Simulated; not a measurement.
# Pt2Si2Yb, PBE +U with spin-orbit coupling: a self-consistent calculation at fixed positions

Program: an electronic-structure code (development build), plane waves with its own PAW datasets. The cell matches entry 1538211 of the Crystallography Open Database, at 0.983 times its volume per atom.

## Input

Lengths are in Å, energies in eV and positions fractional. Keys for the starting density, mixing and convergence are left out.

```yaml
crystal:
  lattice:
    - [0.0, 4.098499, 0.0]
    - [4.098499, 0.0, 0.0]
    - [2.049249, 2.049249, -4.926183]
  atoms:
    - { symbol: Pt, position: [0.75, 0.25, 0.5] }
    - { symbol: Pt, position: [0.25, 0.75, 0.5] }
    - { symbol: Si, position: [0.375, 0.375, 0.25] }
    - { symbol: Si, position: [0.625, 0.625, 0.75] }
    - { symbol: Yb, position: [0.0, 0.0, 0.0] }
kpoints:
  mp_grid: { grid: [5, 5, 4], shift: [0.5, 0.5, 0.5] }
magnetization:
  noncollinear: true
  spin_orbit: true
scf:
  occupations: { method: methfessel_paxton, width: 0.0118 }
hamiltonian:
  pseudopotentials: { kind: paw_fr }
  xc: pbe
  hubbard:
    projectors: all-electron-ortho-atomic
    sites: [{ species: Pt, l: d, u_eff: 2.84 }]
    double_counting: amf
basis:
  ecutwfc: 420
```

## Result

- Free energy: -40202.2878 eV per cell, -8040.4576 eV per atom (its zero depends on the PAW datasets)
- Energy extrapolated to zero smearing: -40202.2877 eV per cell
- Valence electrons: 68
- k-points at the start of the run: 30
- Spin: spinor wavefunctions, with every site's spin moment under 0.01 μB

Electrons near each atom are the smooth valence density's integral over a sphere (radii in Å: Pt 1.40, Si 1.40, Yb 1.40). The spheres may overlap, only waves up to 11 Å⁻¹ are summed, and the values aren't ionic charges.

| Atom | Electrons |
|---|---|
| Pt 1 | 17.36 |
| Pt 2 | 17.36 |
| Si 3 | 4.00 |
| Si 4 | 4.00 |
| Yb 5 | 22.04 |

Eigenvalues of the Hubbard occupation matrices (spin and orbital together):

- Pt 1 5d: 0.87 0.87 0.88 0.88 0.88 0.88 0.92 0.92 0.93 0.93
- Pt 2 5d: 0.87 0.87 0.88 0.88 0.88 0.88 0.92 0.92 0.93 0.93

Long-wave Fourier components of the smooth valence density, as its integral over the cell times exp(-iG·r), in electrons:

| h k l | d, Å | Re | Im |
|---|---|---|---|
| 0 0 1 | 4.926 | -9.10 | 0.00 |
| 0 1 0 | 3.784 | 15.9 | 0.00 |
| 1 0 0 | 3.784 | 15.9 | 0.00 |
| 0 1 1 | 3.784 | 15.9 | 0.00 |
| 1 0 1 | 3.784 | 15.9 | 0.00 |
| 1 1 1 | 2.898 | -3.04 | 0.00 |
| 1 -1 0 | 2.898 | -3.05 | 0.00 |
| 0 1 -1 | 2.563 | 15.6 | 0.00 |
| 1 0 -1 | 2.563 | 15.6 | 0.00 |
| 0 1 2 | 2.563 | 15.6 | 0.00 |
| 1 0 2 | 2.563 | 15.6 | 0.00 |
| 1 1 0 | 2.498 | 32.2 | 0.00 |
| 1 1 2 | 2.498 | 32.2 | 0.00 |
| 1 -1 1 | 2.498 | 32.2 | 0.00 |

This state isn't known to be the ground state.
